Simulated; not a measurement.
# Cu2Cr4O8, PBE +U: a self-consistent calculation at fixed positions

Program: an electronic-structure code (development build), plane waves with its own PAW datasets. The cell matches entry 1543899 of the Crystallography Open Database, at 0.966 times its volume per atom.

## Input

Lengths are in Å, energies in eV and positions fractional. Keys for the starting density, mixing and convergence are left out.

```yaml
crystal:
  lattice:
    - [-2.97966441, 2.97966441, 3.84538674]
    - [2.97966441, -2.97966441, 3.84538674]
    - [2.97966441, 2.97966441, -3.84538674]
  atoms:
    - { symbol: Cu, position: [0.625, 0.375, 0.25] }
    - { symbol: Cu, position: [0.375, 0.625, 0.75] }
    - { symbol: Cr, position: [0.0, 0.0, 0.0] }
    - { symbol: Cr, position: [0.0, 0.5, 0.0] }
    - { symbol: Cr, position: [0.5, 0.0, 0.5] }
    - { symbol: Cr, position: [0.0, 0.0, 0.5] }
    - { symbol: O, position: [0.78867, 0.25374, 0.53493] }
    - { symbol: O, position: [0.25374, 0.21881, 0.46507] }
    - { symbol: O, position: [0.21881, 0.25374, 0.96507] }
    - { symbol: O, position: [0.25374, 0.78867, 0.03493] }
    - { symbol: O, position: [0.21133, 0.74626, 0.46507] }
    - { symbol: O, position: [0.74626, 0.21133, 0.96507] }
    - { symbol: O, position: [0.78119, 0.74626, 0.03493] }
    - { symbol: O, position: [0.74626, 0.78119, 0.53493] }
kpoints:
  mp_grid: { grid: [4, 4, 4], shift: [0.0, 0.0, 0.0] }
magnetization:
  spin_polarized: true
scf:
  occupations: { method: gaussian, width: 0.1419 }
hamiltonian:
  pseudopotentials: { kind: paw }
  xc: pbe
  hubbard:
    projectors: all-electron-ortho-atomic
    sites:
      - { species: Cr, l: d, u: 7.56, j: 0.41 }
      - { species: Cu, l: d, u: 3.91, j: 0.5 }
basis:
  ecutwfc: 420
```

## Result

- Free energy: -31285.8016 eV per cell, -2234.7001 eV per atom (its zero depends on the PAW datasets)
- Energy extrapolated to zero smearing: -31285.8016 eV per cell
- Valence electrons: 142
- k-points at the start of the run: 36 (the crystal's symmetry wasn't imposed)
- Spin: collinear
- Total spin moment of the cell: about 10.0 μB

Electrons near each atom are the smooth valence density's integral over a sphere (radii in Å: Cu 1.40, Cr 1.40, O 0.95). The spheres may overlap, only waves up to 11 Å⁻¹ are summed, and the values aren't ionic charges. The spin moments are the program's own, from other spheres that don't overlap.

| Atom | Electrons | Spin moment, μB |
|---|---|---|
| Cu 1 | 19.01 | -0.63 |
| Cu 2 | 19.01 | -0.63 |
| Cr 3 | 14.29 | 2.45 |
| Cr 4 | 14.29 | 2.45 |
| Cr 5 | 14.29 | 2.45 |
| Cr 6 | 14.29 | 2.45 |
| O 7 | 5.83 | -0.10 |
| O 8 | 5.83 | -0.10 |
| O 9 | 5.83 | -0.10 |
| O 10 | 5.83 | -0.10 |
| O 11 | 5.83 | -0.10 |
| O 12 | 5.83 | -0.10 |
| O 13 | 5.83 | -0.10 |
| O 14 | 5.83 | -0.10 |

Long-wave Fourier components of the smooth valence density, as its integral over the cell times exp(-iG·r), in electrons:

| h k l | d, Å | Re | Im |
|---|---|---|---|
| 0 1 0 | 4.711 | 3.48 | 0.00 |
| 0 1 -1 | 4.711 | -3.48 | 0.00 |
| 1 0 0 | 4.711 | 3.48 | 0.00 |
| 1 0 -1 | 4.711 | 3.48 | 0.00 |
| 1 -1 1 | 2.980 | -30.5 | 0.00 |
| 1 -1 -1 | 2.980 | 30.5 | 0.00 |
| 0 2 -1 | 2.841 | -27.8 | 0.00 |
| 1 1 0 | 2.841 | 27.8 | 0.00 |
| 1 1 -2 | 2.841 | -27.8 | 0.00 |
| 2 0 -1 | 2.841 | 27.8 | 0.00 |
| 0 1 1 | 2.518 | -31.3 | 0.00 |
| 0 1 -2 | 2.518 | 31.3 | 0.00 |
| 1 0 1 | 2.518 | 31.3 | 0.00 |
| 1 0 -2 | 2.518 | 31.3 | 0.00 |

This state isn't known to be the ground state.
